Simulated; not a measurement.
# Cr2F4, r2SCAN: a self-consistent calculation at fixed positions

Program: an electronic-structure code (development build), plane waves with its own PAW datasets. The cell is a known structure type with other elements put in, at an estimated volume. It was generated, and needn't be a real material.

## Input

Lengths are in Å, energies in eV and positions fractional. Keys for the starting density, mixing and convergence are left out.

```yaml
crystal:
  lattice:
    - [4.99315663, 0.0, 0.0]
    - [0.0, 4.99315663, 0.0]
    - [0.0, 0.0, 3.28225988]
  atoms:
    - { symbol: Cr, position: [0.0, 0.0, 0.0], spin: 3.0 }
    - { symbol: Cr, position: [0.5, 0.5, 0.5], spin: 3.0 }
    - { symbol: F, position: [0.304, 0.304, 0.0] }
    - { symbol: F, position: [0.696, 0.696, 0.0] }
    - { symbol: F, position: [0.804, 0.196, 0.5] }
    - { symbol: F, position: [0.196, 0.804, 0.5] }
kpoints:
  mp_grid: { grid: [4, 4, 6], shift: [0.0, 0.0, 0.5] }
magnetization:
  spin_polarized: true
scf:
  occupations: { method: fermi_dirac, width: 0.0478 }
hamiltonian:
  pseudopotentials: { kind: paw }
  xc: r2scan
basis:
  ecutwfc: 500
```

## Result

- Free energy: -10008.3536 eV per cell, -1668.0589 eV per atom (its zero depends on the PAW datasets)
- Energy extrapolated to zero smearing: -10008.3432 eV per cell
- Valence electrons: 56
- k-points at the start of the run: 18
- Spin: collinear
- Total spin moment of the cell: about 8.0 μB

Electrons near each atom are the smooth valence density's integral over a sphere (radii in Å: Cr 1.40, F 0.96). The spheres may overlap, only waves up to 11 Å⁻¹ are summed, and the values aren't ionic charges. The spin moments are the program's own, from other spheres that don't overlap.

| Atom | Electrons | Spin moment, μB |
|---|---|---|
| Cr 1 | 13.00 | 3.35 |
| Cr 2 | 13.00 | 3.35 |
| F 3 | 6.74 | 0.02 |
| F 4 | 6.74 | 0.02 |
| F 5 | 6.74 | 0.02 |
| F 6 | 6.74 | 0.02 |

Long-wave Fourier components of the smooth valence density, as the integral over the cell of the density times exp(-iG·r), in electrons:

| h k l | d, Å | Re | Im |
|---|---|---|---|
| 1 1 0 | 3.531 | 23.0 | 0.00 |
| 1 -1 0 | 3.531 | 23.0 | 0.00 |
| 0 1 1 | 2.743 | 10.7 | 0.00 |
| 0 1 -1 | 2.743 | 10.7 | 0.00 |
| 1 0 1 | 2.743 | 10.7 | 0.00 |
| 1 0 -1 | 2.743 | 10.7 | 0.00 |
| 0 2 0 | 2.497 | 1.35 | 0.00 |
| 2 0 0 | 2.497 | 1.35 | 0.00 |
| 1 1 1 | 2.404 | -17.0 | 0.00 |
| 1 1 -1 | 2.404 | -17.0 | 0.00 |
| 1 -1 1 | 2.404 | 17.0 | 0.00 |
| 1 -1 -1 | 2.404 | 17.0 | 0.00 |
| 1 2 0 | 2.233 | 10.6 | 0.00 |
| 1 -2 0 | 2.233 | -10.6 | 0.00 |

This state isn't known to be the ground state.
